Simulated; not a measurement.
# Pd2Co2F4, a composed functional: a self-consistent calculation at fixed positions

Program: an electronic-structure code (development build), plane waves with its own PAW datasets. The cell is disordered. It was generated, and needn't be a real material.

## Input

Lengths are in Å, energies in eV and positions fractional. Keys for the starting density, mixing and convergence are left out.

```yaml
crystal:
  lattice:
    - [4.375714, 0.285788, 0.232342]
    - [-0.069717, 4.836514, -0.229116]
    - [1.043823, -0.607589, 4.7691]
  atoms:
    - { symbol: Pd, position: [0.264534, 0.621188, 0.824836] }
    - { symbol: Pd, position: [0.457625, 0.819779, 0.312337] }
    - { symbol: Co, position: [0.772135, 0.271761, 0.47074] }
    - { symbol: Co, position: [0.715637, 0.210932, 0.972885] }
    - { symbol: F, position: [0.802011, 0.743592, 0.700463] }
    - { symbol: F, position: [0.94012, 0.605778, 0.251435] }
    - { symbol: F, position: [0.22037, 0.07237, 0.76159] }
    - { symbol: F, position: [0.261684, 0.266081, 0.475472] }
kpoints:
  mp_grid: { grid: [4, 4, 4], shift: [0.0, 0.0, 0.5] }
magnetization:
  spin_polarized: false
scf:
  occupations: { method: fermi_dirac, width: 0.1046 }
  lower_state_search: "off"
hamiltonian:
  pseudopotentials: { kind: paw }
  xc: { exchange: { rpbe: 0.74, pbe: 0.26 }, correlation: pbe }
basis:
  ecutwfc: 420
```

## Result

- Free energy: -27444.2382 eV per cell, -3430.5298 eV per atom (its zero depends on the PAW datasets)
- Energy extrapolated to zero smearing: -27443.8807 eV per cell
- Valence electrons: 98
- k-points at the start of the run: 32
- Spin: not polarised

Electrons near each atom are the smooth valence density's integral over a sphere (radii in Å: Pd 1.40, Co 1.39, F 0.96). The spheres may overlap, only waves up to 11 Å⁻¹ are summed, and the values aren't ionic charges.

| Atom | Electrons |
|---|---|
| Pd 1 | 17.05 |
| Pd 2 | 17.03 |
| Co 3 | 16.22 |
| Co 4 | 16.03 |
| F 5 | 6.63 |
| F 6 | 6.66 |
| F 7 | 6.68 |
| F 8 | 6.71 |

Long-wave Fourier components of the smooth valence density, as its integral over the cell times exp(-iG·r), in electrons:

| h k l | d, Å | Re | Im |
|---|---|---|---|
| 0 1 0 | 4.748 | -3.06 | -3.98 |
| 0 0 1 | 4.670 | -6.61 | 4.35 |
| 1 0 0 | 4.226 | -7.78 | 6.23 |
| 0 1 -1 | 3.701 | -2.71 | 6.67 |
| 1 0 1 | 3.658 | 9.88 | 6.16 |
| 1 1 0 | 3.320 | 13.7 | -3.04 |
| 0 1 1 | 3.051 | 2.08 | 0.94 |
| 1 -1 0 | 3.015 | -28.9 | 7.66 |
| 1 -1 1 | 2.995 | -5.38 | 12.0 |
| 1 1 1 | 2.809 | -2.44 | 22.7 |
| 1 0 -1 | 2.785 | -9.48 | -6.67 |
| 1 1 -1 | 2.613 | 21.5 | 5.40 |
| 0 2 0 | 2.374 | -31.0 | -12.0 |
| 0 0 2 | 2.335 | -0.26 | 20.8 |

This state isn't known to be the ground state.
